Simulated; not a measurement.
# Rb2O10Am2C2, PBEsol: a self-consistent calculation at fixed positions

Program: an electronic-structure code (development build), plane waves with its own PAW datasets. The cell matches entry 1527345 of the Crystallography Open Database, at 1.010 times its volume per atom.

## Input

Lengths are in Å, energies in eV and positions fractional. Keys for the starting density, mixing and convergence are left out.

```yaml
crystal:
  lattice:
    - [2.568679, 4.449082, 0.0]
    - [-2.568679, 4.449082, 0.0]
    - [0.0, 0.0, 10.495462]
  atoms:
    - { symbol: Rb, position: [0.0, 0.0, 0.0] }
    - { symbol: Rb, position: [0.0, 0.0, 0.5] }
    - { symbol: O, position: [0.3333, 0.3334, 0.435] }
    - { symbol: O, position: [0.6666, 0.6667, 0.935] }
    - { symbol: O, position: [0.3333, 0.3334, 0.065] }
    - { symbol: O, position: [0.6667, 0.6667, 0.565] }
    - { symbol: Am, position: [0.3333, 0.3334, 0.25] }
    - { symbol: Am, position: [0.6666, 0.6667, 0.75] }
    - { symbol: O, position: [0.811, 0.811, 0.25] }
    - { symbol: O, position: [0.189, 0.622, 0.75] }
    - { symbol: O, position: [0.378, 0.811, 0.25] }
    - { symbol: O, position: [0.189, 0.189, 0.75] }
    - { symbol: O, position: [0.811, 0.378, 0.25] }
    - { symbol: O, position: [0.622, 0.189, 0.75] }
    - { symbol: C, position: [0.6667, 0.6666, 0.25] }
    - { symbol: C, position: [0.3334, 0.3333, 0.75] }
kpoints:
  mp_grid: { grid: [4, 4, 2], shift: [0.0, 0.0, 0.0] }
magnetization:
  spin_polarized: false
scf:
  occupations: { method: methfessel_paxton, width: 0.0125 }
  lower_state_search: "off"
hamiltonian:
  pseudopotentials: { kind: paw }
  xc: pbesol
basis:
  ecutwfc: 420
```

## Result

- Free energy: -43376.0391 eV per cell, -2711.0024 eV per atom (its zero depends on the PAW datasets)
- Energy extrapolated to zero smearing: -43376.0381 eV per cell
- Valence electrons: 120
- k-points at the start of the run: 20
- Spin: not polarised

Electrons near each atom are the smooth valence density's integral over a sphere (radii in Å: Rb 1.40, O 0.95, Am 1.40, C 1.06). The spheres may overlap, only waves up to 11 Å⁻¹ are summed, and the values aren't ionic charges.

| Atom | Electrons |
|---|---|
| Rb 1 | 7.46 |
| Rb 2 | 7.46 |
| O 3 | 5.57 |
| O 4 | 5.57 |
| O 5 | 5.57 |
| O 6 | 5.57 |
| Am 7 | 14.83 |
| Am 8 | 14.83 |
| O 9 | 5.93 |
| O 10 | 5.93 |
| O 11 | 5.93 |
| O 12 | 5.93 |
| O 13 | 5.93 |
| O 14 | 5.93 |
| C 15 | 6.02 |
| C 16 | 6.02 |

Long-wave Fourier components of the smooth valence density, as the integral over the cell of the density times exp(-iG·r), in electrons:

| h k l | d, Å | Re | Im |
|---|---|---|---|
| 0 0 2 | 5.248 | -36.5 | 0.00 |
| 0 1 0 | 4.449 | -12.9 | 0.01 |
| 1 0 0 | 4.449 | -12.9 | 0.00 |
| 1 1 0 | 4.449 | -12.9 | 0.00 |
| 0 1 1 | 4.096 | -10.2 | 0.01 |
| 0 1 -1 | 4.096 | 10.2 | -0.01 |
| 1 0 1 | 4.096 | -10.2 | -0.01 |
| 1 0 -1 | 4.096 | 10.2 | 0.01 |
| 1 1 1 | 4.096 | 10.2 | 0.00 |
| 1 1 -1 | 4.096 | -10.2 | 0.00 |
| 0 1 2 | 3.394 | 14.8 | 0.00 |
| 0 1 -2 | 3.394 | 14.8 | 0.00 |
| 1 0 2 | 3.394 | 14.8 | 0.00 |
| 1 0 -2 | 3.394 | 14.8 | 0.00 |

This state isn't known to be the ground state.
